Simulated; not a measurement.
# Si4Pr2, PBE: a self-consistent calculation at fixed positions

Program: an electronic-structure code (development build), plane waves with its own PAW datasets. The cell is strained, with displaced atoms. It was generated, and needn't be a real material.

## Input

Lengths are in Å, energies in eV and positions fractional. Keys for the starting density, mixing and convergence are left out.

```yaml
crystal:
  lattice:
    - [-0.048569, 4.164146, -0.057149]
    - [4.153826, -0.048569, -0.014324]
    - [2.076231, 2.151958, -6.96056]
  atoms:
    - { symbol: Si, position: [0.421359, 0.421321, 0.174636] }
    - { symbol: Si, position: [0.163303, 0.653674, 0.671428] }
    - { symbol: Si, position: [0.354794, 0.838414, 0.329134] }
    - { symbol: Si, position: [0.578677, 0.591062, 0.841761] }
    - { symbol: Pr, position: [0.986393, 0.99762, 0.994202], spin: 2, spin_axis: [0.27406, 0.28406, -0.9188] }
    - { symbol: Pr, position: [0.732686, 0.260505, 0.516793], spin: 2, spin_axis: [0.27406, 0.28406, -0.9188] }
kpoints:
  mp_grid: { grid: [5, 5, 3], shift: [0.5, 0.0, 0.5] }
magnetization:
  noncollinear: true
  spin_orbit: false
scf:
  occupations: { method: gaussian, width: 0.0153 }
hamiltonian:
  pseudopotentials: { kind: paw }
  xc: pbe
basis:
  ecutwfc: 420
```

## Result

- Free energy: -16416.0121 eV per cell, -2736.0020 eV per atom (its zero depends on the PAW datasets)
- Energy extrapolated to zero smearing: -16416.0114 eV per cell
- Valence electrons: 42
- k-points at the start of the run: 38
- Spin: spinor wavefunctions
- Total spin moment of the cell: about (1.3, 1.3, -4.2) μB

Electrons near each atom are the smooth valence density's integral over a sphere (radii in Å: Si 1.40, Pr 1.40). The spheres may overlap, only waves up to 11 Å⁻¹ are summed, and the values aren't ionic charges. The spin moments are the program's own, under a smooth weight round each atom that overlaps its neighbours', so an atom can show some of a neighbour's spin and they needn't add up to the total.

| Atom | Electrons | Spin moment (x, y, z), μB |
|---|---|---|
| Si 1 | 3.63 | 0.01, 0.01, -0.02 |
| Si 2 | 3.60 | 0.01, 0.01, -0.02 |
| Si 3 | 3.59 | 0.01, 0.01, -0.02 |
| Si 4 | 3.63 | 0.00, 0.00, -0.01 |
| Pr 5 | 10.53 | 0.52, 0.54, -1.75 |
| Pr 6 | 10.51 | 0.53, 0.55, -1.76 |

Long-wave Fourier components of the smooth valence density, as its integral over the cell times exp(-iG·r), in electrons:

| h k l | d, Å | Re | Im |
|---|---|---|---|
| 0 0 1 | 6.923 | 0.22 | 1.41 |
| 1 0 1 | 4.016 | 4.69 | -3.20 |
| 0 1 1 | 3.986 | 5.85 | 4.98 |
| 0 1 0 | 3.970 | 3.83 | -4.25 |
| 1 0 0 | 3.956 | 3.29 | 5.22 |
| 0 0 2 | 3.461 | 10.1 | -0.76 |
| 1 0 2 | 3.134 | 6.51 | 6.80 |
| 0 1 2 | 3.098 | 4.15 | -5.06 |
| 0 1 -1 | 3.076 | 5.55 | 5.85 |
| 1 0 -1 | 3.050 | 6.80 | -5.52 |
| 1 -1 0 | 2.975 | 0.09 | -0.32 |
| 1 1 1 | 2.906 | -0.03 | 0.96 |
| 1 -1 1 | 2.748 | 11.3 | 0.79 |
| 1 -1 -1 | 2.719 | 10.9 | 1.50 |

A later search on this cell and these settings reached a state 3.5 meV per atom lower, so the state above isn't the ground state. An open f shell has many self-consistent states, and a run often ends in a higher one.
